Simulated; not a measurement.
# F6SrAgMo2, PBE: a self-consistent calculation at fixed positions

Program: an electronic-structure code (development build), plane waves with its own PAW datasets. The cell is a known structure type with other elements put in, then strained and with its atoms displaced. It was generated, and needn't be a real material.

## Input

Lengths are in Å, energies in eV and positions fractional. Keys for the starting density, mixing and convergence are left out.

```yaml
crystal:
  lattice:
    - [0.091057, 3.973522, 3.913938]
    - [4.245893, -0.029468, 4.034462]
    - [4.109195, 3.957349, 0.10723]
  atoms:
    - { symbol: F, position: [0.758699, 0.263801, 0.207791] }
    - { symbol: F, position: [0.222196, 0.751844, 0.237767] }
    - { symbol: F, position: [0.240202, 0.785379, 0.765692] }
    - { symbol: F, position: [0.77615, 0.213406, 0.783708] }
    - { symbol: F, position: [0.229155, 0.257699, 0.776543] }
    - { symbol: F, position: [0.773978, 0.788322, 0.176643] }
    - { symbol: Sr, position: [0.485015, 0.485589, 0.533248] }
    - { symbol: Ag, position: [0.021762, 0.945632, 0.016611] }
    - { symbol: Mo, position: [0.232853, 0.255967, 0.247861] }
    - { symbol: Mo, position: [0.755695, 0.793898, 0.710616] }
kpoints:
  mp_grid: { grid: [4, 4, 4], shift: [0.5, 0.0, 0.0] }
magnetization:
  spin_polarized: false
scf:
  occupations: { method: fermi_dirac }
  lower_state_search: "off"
hamiltonian:
  pseudopotentials: { kind: paw }
  xc: pbe
total_charge: 1
basis:
  ecutwfc: 420
```

## Result

- Free energy: -25886.3953 eV per cell, -2588.6395 eV per atom (its zero depends on the PAW datasets)
- Energy extrapolated to zero smearing: -25886.0201 eV per cell
- Valence electrons: 98
- k-points at the start of the run: 32
- Spin: not polarised

Electrons near each atom are the smooth valence density's integral over a sphere (radii in Å: F 0.96, Sr 1.40, Ag 1.40, Mo 1.40). The spheres may overlap, only waves up to 11 Å⁻¹ are summed, and the values aren't ionic charges.

| Atom | Electrons |
|---|---|
| F 1 | 6.68 |
| F 2 | 6.93 |
| F 3 | 6.91 |
| F 4 | 6.75 |
| F 5 | 6.80 |
| F 6 | 7.00 |
| Sr 7 | 8.78 |
| Ag 8 | 21.08 |
| Mo 9 | 12.00 |
| Mo 10 | 12.01 |

Long-wave Fourier components of the smooth valence density, as its integral over the cell times exp(-iG·r), in electrons:

| h k l | d, Å | Re | Im |
|---|---|---|---|
| 0 1 0 | 4.736 | 13.9 | 4.00 |
| 1 1 1 | 4.691 | 10.8 | 1.63 |
| 1 0 0 | 4.552 | 14.6 | -2.66 |
| 0 0 1 | 4.529 | 14.1 | 0.12 |
| 0 1 1 | 4.127 | 13.5 | 4.57 |
| 1 0 1 | 3.980 | 13.9 | -3.99 |
| 1 1 0 | 3.916 | 14.1 | 7.67 |
| 1 2 1 | 2.924 | 20.0 | 8.91 |
| 1 -1 0 | 2.881 | 19.7 | -1.88 |
| 1 1 2 | 2.849 | 20.7 | 2.36 |
| 0 1 -1 | 2.795 | 19.1 | 0.94 |
| 2 1 1 | 2.787 | 20.4 | -0.50 |
| 1 0 -1 | 2.764 | 20.6 | 2.59 |
| 0 2 1 | 2.517 | 0.56 | 7.23 |

This state isn't known to be the ground state.
